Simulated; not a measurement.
# B2La5N6, PBE: a self-consistent calculation at fixed positions

Program: an electronic-structure code (development build), plane waves with its own PAW datasets. The cell is strained, with displaced atoms. It was generated, and needn't be a real material.

## Input

Lengths are in Å, energies in eV and positions fractional. Keys for the starting density, mixing and convergence are left out.

```yaml
crystal:
  lattice:
    - [0.002425, 3.709926, -0.003507]
    - [6.340045, -1.850819, -0.000171]
    - [2.532034, 0.00997, -8.796857]
  atoms:
    - { symbol: B, position: [0.952168, 0.888749, 0.587434] }
    - { symbol: B, position: [0.046408, 0.109741, 0.419139] }
    - { symbol: La, position: [0.390559, 0.759052, 0.370003] }
    - { symbol: La, position: [0.623339, 0.247291, 0.628495] }
    - { symbol: La, position: [0.286447, 0.62044, 0.819224] }
    - { symbol: La, position: [0.669846, 0.376818, 0.189134] }
    - { symbol: "N", position: [0.030027, 0.057588, 0.259349] }
    - { symbol: "N", position: [0.975891, 0.942676, 0.738093] }
    - { symbol: "N", position: [0.352891, 0.682906, 0.069359] }
    - { symbol: "N", position: [0.654235, 0.303485, 0.923384] }
    - { symbol: La, position: [0.995339, 0.005778, 0.998523] }
    - { symbol: "N", position: [0.166316, 0.349381, 0.417117] }
    - { symbol: "N", position: [0.849164, 0.661633, 0.581755] }
kpoints:
  mp_grid: { grid: [5, 3, 2], shift: [0.0, 0.5, 0.5] }
magnetization:
  spin_polarized: false
scf:
  occupations: { method: fermi_dirac }
  lower_state_search: "off"
hamiltonian:
  pseudopotentials: { kind: paw }
  xc: pbe
basis:
  ecutwfc: 420
```

## Result

- Free energy: -33883.2209 eV per cell, -2606.4016 eV per atom (its zero depends on the PAW datasets)
- Energy extrapolated to zero smearing: -33883.1955 eV per cell
- Valence electrons: 91
- k-points at the start of the run: 15
- Spin: not polarised

Electrons near each atom are the smooth valence density's integral over a sphere (radii in Å: B 1.15, La 1.40, N 1.02). The spheres may overlap, only waves up to 11 Å⁻¹ are summed, and the values aren't ionic charges.

| Atom | Electrons |
|---|---|
| B 1 | 3.95 |
| B 2 | 3.65 |
| La 3 | 8.26 |
| La 4 | 8.26 |
| La 5 | 8.27 |
| La 6 | 8.25 |
| N 7 | 4.92 |
| N 8 | 4.98 |
| N 9 | 4.70 |
| N 10 | 4.70 |
| La 11 | 8.29 |
| N 12 | 4.96 |
| N 13 | 5.01 |

Long-wave Fourier components of the smooth valence density, as its integral over the cell times exp(-iG·r), in electrons:

| h k l | d, Å | Re | Im |
|---|---|---|---|
| 0 0 1 | 8.796 | -0.97 | 0.09 |
| 0 1 0 | 6.093 | 0.81 | -0.38 |
| 0 1 1 | 5.820 | -2.70 | -0.05 |
| 0 1 -1 | 4.464 | 3.64 | -0.39 |
| 0 0 2 | 4.398 | 0.29 | 0.66 |
| 0 1 2 | 4.153 | -2.18 | 0.08 |
| 1 0 0 | 3.550 | 4.38 | -0.24 |
| 1 -1 0 | 3.548 | 3.62 | 0.09 |
| 1 0 1 | 3.390 | -6.49 | 1.34 |
| 1 -1 -1 | 3.385 | -6.73 | 2.02 |
| 1 -1 1 | 3.204 | 3.81 | -0.67 |
| 1 0 -1 | 3.201 | 1.79 | -1.84 |
| 0 1 -2 | 3.173 | 0.20 | 0.47 |
| 0 2 1 | 3.162 | 10.8 | -1.73 |

This state isn't known to be the ground state.
